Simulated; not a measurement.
# BSe2, r2SCAN: a self-consistent calculation at fixed positions

Program: an electronic-structure code (development build), plane waves with its own PAW datasets. The cell is a known structure type with other elements put in, then strained and with its atoms displaced. It was generated, and needn't be a real material.

## Input

Lengths are in Å, energies in eV and positions fractional. Keys for the starting density, mixing and convergence are left out.

```yaml
crystal:
  lattice:
    - [-0.007405, 2.984591, 2.96324]
    - [2.859757, 0.033176, 2.922659]
    - [2.878585, 2.962838, 0.014348]
  atoms:
    - { symbol: B, position: [0.072731, 0.943686, 0.986876] }
    - { symbol: Se, position: [0.23948, 0.245963, 0.194974] }
    - { symbol: Se, position: [0.748987, 0.717248, 0.784789] }
kpoints:
  mp_grid: { grid: [5, 5, 5], shift: [0.0, 0.0, 0.0] }
magnetization:
  spin_polarized: false
scf:
  occupations: { method: fermi_dirac }
  lower_state_search: "off"
hamiltonian:
  pseudopotentials: { kind: paw }
  xc: r2scan
basis:
  ecutwfc: 500
```

## Result

- Free energy: -11108.5421 eV per cell, -3702.8474 eV per atom (its zero depends on the PAW datasets)
- Energy extrapolated to zero smearing: -11108.5125 eV per cell
- Valence electrons: 35
- k-points at the start of the run: 63
- Spin: not polarised

Electrons near each atom are the smooth valence density's integral over a sphere (radii in Å: B 1.15, Se 1.40). The spheres may overlap, only waves up to 11 Å⁻¹ are summed, and the values aren't ionic charges.

| Atom | Electrons |
|---|---|
| B 1 | 2.39 |
| Se 2 | 14.99 |
| Se 3 | 14.96 |

Long-wave Fourier components of the smooth valence density, as its integral over the cell times exp(-iG·r), in electrons:

| h k l | d, Å | Re | Im |
|---|---|---|---|
| 1 0 0 | 3.400 | 2.05 | -0.60 |
| 1 1 1 | 3.388 | -3.48 | -1.11 |
| 0 0 1 | 3.367 | 7.93 | 0.53 |
| 0 1 0 | 3.338 | -0.67 | 0.26 |
| 1 0 1 | 2.957 | -19.2 | -2.49 |
| 1 1 0 | 2.935 | -19.8 | -3.35 |
| 0 1 1 | 2.873 | -19.3 | -3.19 |
| 2 1 1 | 2.103 | 15.7 | 3.69 |
| 1 1 2 | 2.065 | 13.9 | 3.89 |
| 0 1 -1 | 2.064 | 15.3 | 0.90 |
| 1 0 -1 | 2.062 | 15.9 | -0.64 |
| 1 -1 0 | 2.056 | 16.1 | -1.59 |
| 1 2 1 | 2.044 | 15.3 | 5.26 |
| 2 1 2 | 1.787 | 6.84 | 2.06 |

This state isn't known to be the ground state.
